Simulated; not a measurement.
# ZrClH2, r2SCAN: a self-consistent calculation at fixed positions

Program: an electronic-structure code (development build), plane waves with its own PAW datasets. The system is an isolated atom, molecule or cluster in a periodic box.

## Input

Lengths are in Å, energies in eV and positions fractional. Keys for the starting density, mixing and convergence are left out.

```yaml
crystal:
  lattice:
    - [14.153417, 0.0, 0.0]
    - [0.0, 14.153417, 0.0]
    - [0.0, 0.0, 14.153417]
  atoms:
    - { symbol: Zr, position: [0.5, 0.5, 0.5], spin: 1.0 }
    - { symbol: Cl, position: [0.682630397, 0.5, 0.575027638] }
    - { symbol: H, position: [0.43915713, 0.605382943, 0.549990548] }
    - { symbol: H, position: [0.43915713, 0.394617057, 0.549990548] }
kpoints:
  mp_grid: { grid: [1, 1, 1], shift: [0.0, 0.0, 0.0] }
magnetization:
  spin_polarized: true
scf:
  occupations: { method: fermi_dirac }
hamiltonian:
  pseudopotentials: { kind: paw }
  xc: r2scan
basis:
  ecutwfc: 500
```

## Result

- Free energy: -5309.0379 eV per cell, -1327.2595 eV per atom (its zero depends on the PAW datasets)
- Energy extrapolated to zero smearing: -5309.0371 eV per cell
- Valence electrons: 21
- k-points at the start of the run: 1
- Spin: collinear
- Total spin moment of the cell: about 1.0 μB

Electrons near each atom are the smooth valence density's integral over a sphere (radii in Å: Zr 1.40, Cl 1.28, H 0.66). The spheres may overlap, only waves up to 11 Å⁻¹ are summed, and the values aren't ionic charges. The spin moments are the program's own, from other spheres that don't overlap.

| Atom | Electrons | Spin moment, μB |
|---|---|---|
| Zr 1 | 9.80 | 0.26 |
| Cl 2 | 6.12 | -0.02 |
| H 3 | 0.67 | -0.01 |
| H 4 | 0.67 | -0.01 |

Long-wave Fourier components of the smooth valence density, as its integral over the cell times exp(-iG·r), in electrons:

| h k l | d, Å | Re | Im |
|---|---|---|---|
| 0 0 1 | 14.153 | -19.4 | 4.01 |
| 0 1 0 | 14.153 | -19.8 | 0.00 |
| 1 0 0 | 14.153 | -16.0 | 5.64 |
| 0 1 1 | 10.008 | 18.3 | -3.71 |
| 0 1 -1 | 10.008 | 18.3 | 3.71 |
| 1 0 1 | 10.008 | 12.4 | -6.79 |
| 1 0 -1 | 10.008 | 17.6 | -2.79 |
| 1 1 0 | 10.008 | 15.0 | -5.62 |
| 1 -1 0 | 10.008 | 15.0 | -5.62 |
| 1 1 1 | 8.171 | -11.6 | 6.59 |
| 1 1 -1 | 8.171 | -16.6 | 3.00 |
| 1 -1 1 | 8.171 | -11.6 | 6.59 |
| 1 -1 -1 | 8.171 | -16.6 | 3.00 |
| 0 0 2 | 7.077 | 15.3 | -6.59 |

This state isn't known to be the ground state.
